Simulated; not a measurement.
# Si10Ca5Cu10, PBE: a self-consistent calculation at fixed positions

Program: an electronic-structure code (development build), plane waves with its own PAW datasets. The cell is a slab in vacuum. It was generated, and needn't be a real material.

## Input

Lengths are in Å, energies in eV and positions fractional. Keys for the starting density, mixing and convergence are left out.

```yaml
crystal:
  lattice:
    - [5.781699, 0.0, 0.0]
    - [1.593242, 8.795084, 0.0]
    - [0.0, 0.0, 19.441809]
  atoms:
    - { symbol: Si, position: [0.314467, 0.869187, 0.054209] }
    - { symbol: Si, position: [0.47295, 0.244233, 0.137467] }
    - { symbol: Si, position: [0.606707, 0.636587, 0.2184] }
    - { symbol: Si, position: [0.755177, 0.011658, 0.303476] }
    - { symbol: Si, position: [0.895639, 0.402381, 0.385532] }
    - { symbol: Si, position: [0.809081, 0.515815, 0.02789] }
    - { symbol: Si, position: [0.954982, 0.903018, 0.109774] }
    - { symbol: Si, position: [0.105319, 0.292451, 0.187219] }
    - { symbol: Si, position: [0.238813, 0.668625, 0.276845] }
    - { symbol: Si, position: [0.374658, 0.053032, 0.364813] }
    - { symbol: Ca, position: [0.071502, 0.198522, 0.040674] }
    - { symbol: Ca, position: [0.196447, 0.582027, 0.125604] }
    - { symbol: Ca, position: [0.355981, 0.958493, 0.209234] }
    - { symbol: Ca, position: [0.488249, 0.336654, 0.28352] }
    - { symbol: Ca, position: [0.624498, 0.739769, 0.375701] }
    - { symbol: Cu, position: [0.6226, 0.033221, 0.064214] }
    - { symbol: Cu, position: [0.749321, 0.417657, 0.149367] }
    - { symbol: Cu, position: [0.883794, 0.798029, 0.226195] }
    - { symbol: Cu, position: [0.028744, 0.185824, 0.311744] }
    - { symbol: Cu, position: [0.158505, 0.570359, 0.391292] }
    - { symbol: Cu, position: [0.523918, 0.351365, 0.022545] }
    - { symbol: Cu, position: [0.680905, 0.723618, 0.104882] }
    - { symbol: Cu, position: [0.810323, 0.121705, 0.188823] }
    - { symbol: Cu, position: [0.965736, 0.494528, 0.27466] }
    - { symbol: Cu, position: [0.091415, 0.87885, 0.352095] }
kpoints:
  mp_grid: { grid: [3, 2, 1], shift: [0.0, 0.5, 0.0] }
magnetization:
  spin_polarized: false
scf:
  occupations: { method: methfessel_paxton, width: 0.0301 }
  lower_state_search: "off"
hamiltonian:
  pseudopotentials: { kind: paw }
  xc: pbe
basis:
  ecutwfc: 420
```

## Result

- Free energy: -81694.0362 eV per cell, -3267.7614 eV per atom (its zero depends on the PAW datasets)
- Energy extrapolated to zero smearing: -81694.0347 eV per cell
- Valence electrons: 280
- k-points at the start of the run: 3
- Spin: not polarised

Electrons near each atom are the smooth valence density's integral over a sphere (radii in Å: Si 1.40, Ca 1.40, Cu 1.40). The spheres may overlap, only waves up to 11 Å⁻¹ are summed, and the values aren't ionic charges.

| Atom | Electrons |
|---|---|
| Si 1 | 3.24 |
| Si 2 | 3.63 |
| Si 3 | 3.54 |
| Si 4 | 3.49 |
| Si 5 | 3.13 |
| Si 6 | 3.08 |
| Si 7 | 3.57 |
| Si 8 | 3.56 |
| Si 9 | 3.54 |
| Si 10 | 3.22 |
| Ca 11 | 8.45 |
| Ca 12 | 8.52 |
| Ca 13 | 8.52 |
| Ca 14 | 8.52 |
| Ca 15 | 8.43 |
| Cu 16 | 18.57 |
| Cu 17 | 18.75 |
| Cu 18 | 18.72 |
| Cu 19 | 18.62 |
| Cu 20 | 18.40 |
| Cu 21 | 18.32 |
| Cu 22 | 18.67 |
| Cu 23 | 18.71 |
| Cu 24 | 18.70 |
| Cu 25 | 18.56 |

Long-wave Fourier components of the smooth valence density, as its integral over the cell times exp(-iG·r), in electrons:

| h k l | d, Å | Re | Im |
|---|---|---|---|
| 0 0 1 | 19.442 | 53.7 | -199 |
| 0 0 2 | 9.721 | -47.8 | -27.2 |
| 0 1 0 | 8.795 | -8.36 | -1.91 |
| 0 1 1 | 8.013 | 10.9 | -21.3 |
| 0 1 -1 | 8.013 | -1.26 | -27.2 |
| 0 1 2 | 6.522 | -16.7 | -14.7 |
| 0 1 -2 | 6.522 | 8.18 | -1.82 |
| 0 0 3 | 6.481 | 32.7 | -31.4 |
| 1 0 0 | 5.689 | 32.2 | 40.0 |
| 1 0 1 | 5.460 | -12.2 | 3.55 |
| 1 0 -1 | 5.460 | -71.2 | 91.1 |
| 1 1 0 | 5.220 | 1.26 | 13.7 |
| 0 1 3 | 5.217 | 17.2 | -8.80 |
| 0 1 -3 | 5.217 | -13.9 | -17.9 |

This state isn't known to be the ground state.
